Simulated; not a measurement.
# Y2As2O8Sc, PBE: a self-consistent calculation at fixed positions

Program: an electronic-structure code (development build), plane waves with its own PAW datasets. The cell is a crystal's, with a point defect. It was generated, and needn't be a real material.

## Input

Lengths are in Å, energies in eV and positions fractional. Keys for the starting density, mixing and convergence are left out.

```yaml
crystal:
  lattice:
    - [-3.541023, 3.674012, 3.303776]
    - [3.528194, -3.604551, 3.213334]
    - [3.592833, 3.65636, -3.227434]
  atoms:
    - { symbol: "Y", position: [0.999061, 0.003136, 0.993389] }
    - { symbol: "Y", position: [0.751667, 0.237961, 0.506202] }
    - { symbol: As, position: [0.50979, 0.505618, 0.005413] }
    - { symbol: As, position: [0.257153, 0.757155, 0.495774] }
    - { symbol: O, position: [0.483254, 0.30461, 0.184529] }
    - { symbol: O, position: [0.054509, 0.381728, 0.324243] }
    - { symbol: O, position: [0.128513, 0.308087, 0.825154] }
    - { symbol: O, position: [0.053572, 0.725593, 0.678526] }
    - { symbol: O, position: [0.271552, 0.952729, 0.328449] }
    - { symbol: O, position: [0.70292, 0.527773, 0.819934] }
    - { symbol: O, position: [0.632409, 0.953562, 0.676835] }
    - { symbol: O, position: [0.698899, 0.874977, 0.175602] }
    - { symbol: Sc, position: [0.655438, 0.714765, 0.434643] }
kpoints:
  mp_grid: { grid: [4, 4, 4], shift: [0.5, 0.5, 0.0] }
magnetization:
  spin_polarized: false
scf:
  occupations: { method: fermi_dirac }
  lower_state_search: "off"
hamiltonian:
  pseudopotentials: { kind: paw }
  xc: pbe
total_charge: 1
basis:
  ecutwfc: 420
```

## Result

- Free energy: -24099.6885 eV per cell, -1853.8222 eV per atom (its zero depends on the PAW datasets)
- Energy extrapolated to zero smearing: -24099.6446 eV per cell
- Valence electrons: 110
- k-points at the start of the run: 32
- Spin: not polarised

Electrons near each atom are the smooth valence density's integral over a sphere (radii in Å: Y 1.40, As 1.40, O 0.95, Sc 1.40). The spheres may overlap, only waves up to 11 Å⁻¹ are summed, and the values aren't ionic charges.

| Atom | Electrons |
|---|---|
| Y 1 | 8.93 |
| Y 2 | 8.99 |
| As 3 | 15.54 |
| As 4 | 15.45 |
| O 5 | 5.74 |
| O 6 | 5.67 |
| O 7 | 5.64 |
| O 8 | 5.67 |
| O 9 | 5.69 |
| O 10 | 5.68 |
| O 11 | 5.87 |
| O 12 | 5.79 |
| Sc 13 | 10.70 |

Long-wave Fourier components of the smooth valence density, as its integral over the cell times exp(-iG·r), in electrons:

| h k l | d, Å | Re | Im |
|---|---|---|---|
| 0 0 1 | 5.144 | -8.27 | -3.61 |
| 1 -1 0 | 5.071 | 7.91 | 3.77 |
| 1 0 0 | 4.921 | -8.75 | 4.16 |
| 0 1 -1 | 4.819 | -7.01 | -12.2 |
| 1 0 -1 | 4.817 | -0.83 | -4.80 |
| 0 1 0 | 4.797 | -5.05 | 12.4 |
| 1 -1 1 | 3.664 | 37.0 | -5.65 |
| 1 -1 -1 | 3.560 | 34.8 | 0.24 |
| 1 1 -1 | 3.258 | 6.38 | 2.51 |
| 1 0 1 | 2.948 | -7.35 | 11.3 |
| 2 -1 0 | 2.925 | -18.3 | 17.6 |
| 0 1 -2 | 2.908 | -6.92 | 17.1 |
| 0 1 1 | 2.893 | -9.76 | -16.4 |
| 1 0 -2 | 2.881 | -13.1 | -7.61 |

This state isn't known to be the ground state.
